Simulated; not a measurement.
# Ni2Sb2, PBEsol: a self-consistent calculation at fixed positions

Program: an electronic-structure code (development build), plane waves with its own PAW datasets. The cell is a known structure type with other elements put in, at an estimated volume. It was generated, and needn't be a real material.

## Input

Lengths are in Å, energies in eV and positions fractional. Keys for the starting density, mixing and convergence are left out.

```yaml
crystal:
  lattice:
    - [2.78562412, 2.78562412, 0.0]
    - [-2.78562412, 2.78562412, 0.0]
    - [0.0, 0.0, 5.57124823]
  atoms:
    - { symbol: Ni, position: [0.0, 0.0, 0.0], spin: 3.0 }
    - { symbol: Ni, position: [0.5, 0.5, 0.5], spin: 3.0 }
    - { symbol: Sb, position: [0.0, 0.0, 0.5] }
    - { symbol: Sb, position: [0.5, 0.5, 0.0] }
kpoints:
  mp_grid: { grid: [5, 5, 3], shift: [0.5, 0.5, 0.5] }
magnetization:
  spin_polarized: true
scf:
  occupations: { method: fermi_dirac }
hamiltonian:
  pseudopotentials: { kind: paw }
  xc: pbesol
basis:
  ecutwfc: 420
```

## Result

- Free energy: -24425.1533 eV per cell, -6106.2883 eV per atom (its zero depends on the PAW datasets)
- Energy extrapolated to zero smearing: -24425.0908 eV per cell
- Valence electrons: 66
- k-points at the start of the run: 12
- Spin: collinear, with every site's spin moment under 0.01 μB

Electrons near each atom are the smooth valence density's integral over a sphere (radii in Å: Ni 1.38, Sb 1.40). The spheres may overlap, only waves up to 11 Å⁻¹ are summed, and the values aren't ionic charges.

| Atom | Electrons |
|---|---|
| Ni 1 | 17.32 |
| Ni 2 | 17.32 |
| Sb 3 | 12.94 |
| Sb 4 | 12.94 |

Long-wave Fourier components of the smooth valence density, as its integral over the cell times exp(-iG·r), in electrons:

| h k l | d, Å | Re | Im |
|---|---|---|---|
| 0 1 1 | 3.217 | 9.44 | 0.00 |
| 0 1 -1 | 3.217 | 9.44 | 0.00 |
| 1 0 1 | 3.217 | 9.44 | 0.00 |
| 1 0 -1 | 3.217 | 9.44 | 0.00 |
| 1 1 0 | 2.786 | 42.6 | 0.00 |
| 1 -1 0 | 2.786 | 42.6 | 0.00 |
| 0 0 2 | 2.786 | 42.6 | 0.00 |
| 0 2 0 | 1.970 | 32.2 | 0.00 |
| 2 0 0 | 1.970 | 32.2 | 0.00 |
| 1 1 2 | 1.970 | 32.2 | 0.00 |
| 1 1 -2 | 1.970 | 32.2 | 0.00 |
| 1 -1 2 | 1.970 | 32.2 | 0.00 |
| 1 -1 -2 | 1.970 | 32.2 | 0.00 |
| 1 2 1 | 1.680 | 8.52 | 0.00 |

This state isn't known to be the ground state.
